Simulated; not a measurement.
# CsRuO4, PBE: a self-consistent calculation at fixed positions

Program: an electronic-structure code (development build), plane waves with its own PAW datasets. The cell is a known structure type with other elements put in, at an estimated volume. It was generated, and needn't be a real material.

## Input

Lengths are in Å, energies in eV and positions fractional. Keys for the starting density, mixing and convergence are left out.

```yaml
crystal:
  lattice:
    - [0.0, 3.709631, 3.709631]
    - [3.709631, 0.0, 3.709631]
    - [3.709631, 3.709631, 0.0]
  atoms:
    - { symbol: Cs, position: [0.5, 0.5, 0.5] }
    - { symbol: Ru, position: [0.0, 0.0, 0.0] }
    - { symbol: O, position: [0.127, 0.127, 0.127] }
    - { symbol: O, position: [0.619, 0.127, 0.127] }
    - { symbol: O, position: [0.127, 0.127, 0.619] }
    - { symbol: O, position: [0.127, 0.619, 0.127] }
kpoints:
  mp_grid: { grid: [4, 4, 4], shift: [0.0, 0.0, 0.0] }
magnetization:
  spin_polarized: false
scf:
  occupations: { method: gaussian, width: 0.0439 }
  lower_state_search: "off"
hamiltonian:
  pseudopotentials: { kind: paw }
  xc: pbe
basis:
  ecutwfc: 420
```

## Result

- Free energy: -13813.9505 eV per cell, -2302.3251 eV per atom (its zero depends on the PAW datasets)
- Energy extrapolated to zero smearing: -13813.9431 eV per cell
- Valence electrons: 49
- k-points at the start of the run: 8
- Spin: not polarised

Electrons near each atom are the smooth valence density's integral over a sphere (radii in Å: Cs 1.40, Ru 1.40, O 0.95). The spheres may overlap, only waves up to 11 Å⁻¹ are summed, and the values aren't ionic charges.

| Atom | Electrons |
|---|---|
| Cs 1 | 6.72 |
| Ru 2 | 18.64 |
| O 3 | 5.83 |
| O 4 | 5.83 |
| O 5 | 5.83 |
| O 6 | 5.83 |

Long-wave Fourier components of the smooth valence density, as its integral over the cell times exp(-iG·r), in electrons:

| h k l | d, Å | Re | Im |
|---|---|---|---|
| 1 1 1 | 4.284 | 13.9 | 7.79 |
| 0 0 1 | 4.284 | 13.9 | -7.79 |
| 0 1 0 | 4.284 | 13.9 | -7.79 |
| 1 0 0 | 4.284 | 13.9 | -7.79 |
| 0 1 1 | 3.710 | 14.8 | 0.00 |
| 1 0 1 | 3.710 | 14.8 | 0.00 |
| 1 1 0 | 3.710 | 14.8 | 0.00 |
| 1 2 1 | 2.623 | 10.3 | 0.00 |
| 2 1 1 | 2.623 | 10.3 | 0.00 |
| 1 1 2 | 2.623 | 10.3 | 0.00 |
| 1 -1 0 | 2.623 | 10.3 | 0.00 |
| 0 1 -1 | 2.623 | 10.3 | 0.00 |
| 1 0 -1 | 2.623 | 10.3 | 0.00 |
| 1 2 2 | 2.237 | 0.69 | 4.89 |

This state isn't known to be the ground state.
